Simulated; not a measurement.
# Al4Ce, r2SCANh: a self-consistent calculation at fixed positions

Program: an electronic-structure code (development build), plane waves with its own PAW datasets. The cell is a known structure type with other elements put in, then strained and with its atoms displaced. It was generated, and needn't be a real material.

## Input

Lengths are in Å, energies in eV and positions fractional. Keys for the starting density, mixing and convergence are left out.

```yaml
crystal:
  lattice:
    - [0.065151, 4.362171, -0.001549]
    - [4.468608, 0.065151, -0.031872]
    - [2.30664, 2.215593, -5.19958]
  atoms:
    - { symbol: Al, position: [0.75331, 0.283417, 0.483762] }
    - { symbol: Al, position: [0.168427, 0.724633, 0.51817] }
    - { symbol: Al, position: [0.450717, 0.45837, 0.194123] }
    - { symbol: Al, position: [0.525301, 0.620776, 0.839092] }
    - { symbol: Ce, position: [0.032612, 0.999448, 0.982537] }
kpoints:
  mp_grid: { grid: [3, 3, 2], shift: [0, 0, 0] }
magnetization:
  spin_polarized: false
scf:
  occupations: { method: fermi_dirac }
hamiltonian:
  pseudopotentials: { kind: paw }
  xc: r2scanh
basis:
  ecutwfc: 500
```

## Result

The hybrid ran on the mesh above. Its free energy and density were then corrected to a 5×5×4 mesh, by adding the change that an r2SCAN run showed between the two meshes.

- Free energy: -8748.4536 eV per cell, -1749.6907 eV per atom (its zero depends on the PAW datasets)
- Valence electrons: 24
- k-points at the start of the run: 10
- Spin: not polarised

Electrons near each atom are the smooth valence density's integral over a sphere (radii in Å: Al 1.40, Ce 1.40). The spheres may overlap, only waves up to 11 Å⁻¹ are summed, and the values aren't ionic charges.

| Atom | Electrons |
|---|---|
| Al 1 | 2.05 |
| Al 2 | 2.03 |
| Al 3 | 2.59 |
| Al 4 | 2.57 |
| Ce 5 | 9.31 |

Long-wave Fourier components of the smooth valence density, as its integral over the cell times exp(-iG·r), in electrons:

| h k l | d, Å | Re | Im |
|---|---|---|---|
| 0 0 1 | 5.183 | 6.48 | 0.78 |
| 0 1 1 | 4.124 | 5.03 | 1.60 |
| 0 1 0 | 4.080 | 4.14 | 0.64 |
| 1 0 1 | 4.020 | 4.70 | -0.72 |
| 1 0 0 | 4.019 | 4.74 | -1.44 |
| 1 1 1 | 3.167 | 4.90 | -1.11 |
| 1 -1 0 | 3.075 | 4.46 | -0.96 |
| 0 1 2 | 2.753 | 3.69 | 0.81 |
| 1 1 2 | 2.716 | 4.26 | 0.18 |
| 0 1 -1 | 2.713 | 3.73 | -0.39 |
| 1 0 2 | 2.709 | 3.78 | 0.04 |
| 1 0 -1 | 2.708 | 3.03 | -1.25 |
| 1 1 0 | 2.690 | 4.37 | -0.69 |
| 1 -1 -1 | 2.656 | 4.04 | -0.77 |

This state isn't known to be the ground state.
